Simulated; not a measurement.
# K4Pb2Cd2, PBE0: a self-consistent calculation at fixed positions

Program: an electronic-structure code (development build), plane waves with its own PAW datasets. The cell is strained, with displaced atoms. It was generated, and needn't be a real material.

## Input

Lengths are in Å, energies in eV and positions fractional. Keys for the starting density, mixing and convergence are left out.

```yaml
crystal:
  lattice:
    - [-6.293118, -0.090346, 0.02219]
    - [-0.078991, -4.350836, 5.369143]
    - [0.041349, 4.401043, 5.408567]
  atoms:
    - { symbol: K, position: [0.709071, 0.303022, 0.021001] }
    - { symbol: K, position: [0.290435, 0.997952, 0.291975] }
    - { symbol: K, position: [0.752151, 0.904869, 0.692189] }
    - { symbol: K, position: [0.242278, 0.681211, 0.977249] }
    - { symbol: Pb, position: [0.771413, 0.768715, 0.231006] }
    - { symbol: Pb, position: [0.240457, 0.210189, 0.764301] }
    - { symbol: Cd, position: [0.011716, 0.49555, 0.488521] }
    - { symbol: Cd, position: [0.487309, 0.490691, 0.489708] }
kpoints:
  mp_grid: { grid: [2, 2, 2], shift: [0, 0, 0] }
magnetization:
  spin_polarized: false
scf:
  occupations: { method: fermi_dirac }
hamiltonian:
  pseudopotentials: { kind: paw }
  xc: pbe0
basis:
  ecutwfc: 420
```

## Result

The hybrid ran on the mesh above. Its free energy and density were then corrected to a 3×3×3 mesh, by adding the change that a PBE run showed between the two meshes.

- Free energy: -46485.6359 eV per cell, -5810.7045 eV per atom (its zero depends on the PAW datasets)
- Valence electrons: 104
- k-points at the start of the run: 8
- Spin: not polarised

Electrons near each atom are the smooth valence density's integral over a sphere (radii in Å: K 1.40, Pb 1.40, Cd 1.40). The spheres may overlap, only waves up to 11 Å⁻¹ are summed, and the values aren't ionic charges.

| Atom | Electrons |
|---|---|
| K 1 | 7.83 |
| K 2 | 7.84 |
| K 3 | 7.84 |
| K 4 | 7.84 |
| Pb 5 | 12.14 |
| Pb 6 | 12.10 |
| Cd 7 | 18.76 |
| Cd 8 | 18.69 |

Long-wave Fourier components of the smooth valence density, as its integral over the cell times exp(-iG·r), in electrons:

| h k l | d, Å | Re | Im |
|---|---|---|---|
| 0 0 1 | 6.824 | -23.4 | -2.63 |
| 0 1 0 | 6.762 | -23.7 | 2.85 |
| 1 0 0 | 6.291 | -0.98 | -2.78 |
| 0 1 1 | 5.389 | 42.5 | 2.50 |
| 1 1 0 | 4.668 | -13.5 | 4.16 |
| 1 0 -1 | 4.666 | -11.1 | 0.93 |
| 1 0 1 | 4.586 | 9.44 | 3.03 |
| 1 -1 0 | 4.547 | 11.4 | -2.27 |
| 0 1 -1 | 4.375 | 9.24 | -2.05 |
| 1 1 1 | 4.107 | 5.79 | -2.30 |
| 1 -1 -1 | 4.078 | -0.23 | -8.28 |
| 1 1 -1 | 3.640 | 16.1 | 0.69 |
| 1 -1 1 | 3.545 | -18.0 | 1.10 |
| 0 0 2 | 3.412 | 14.1 | 2.72 |

This state isn't known to be the ground state.
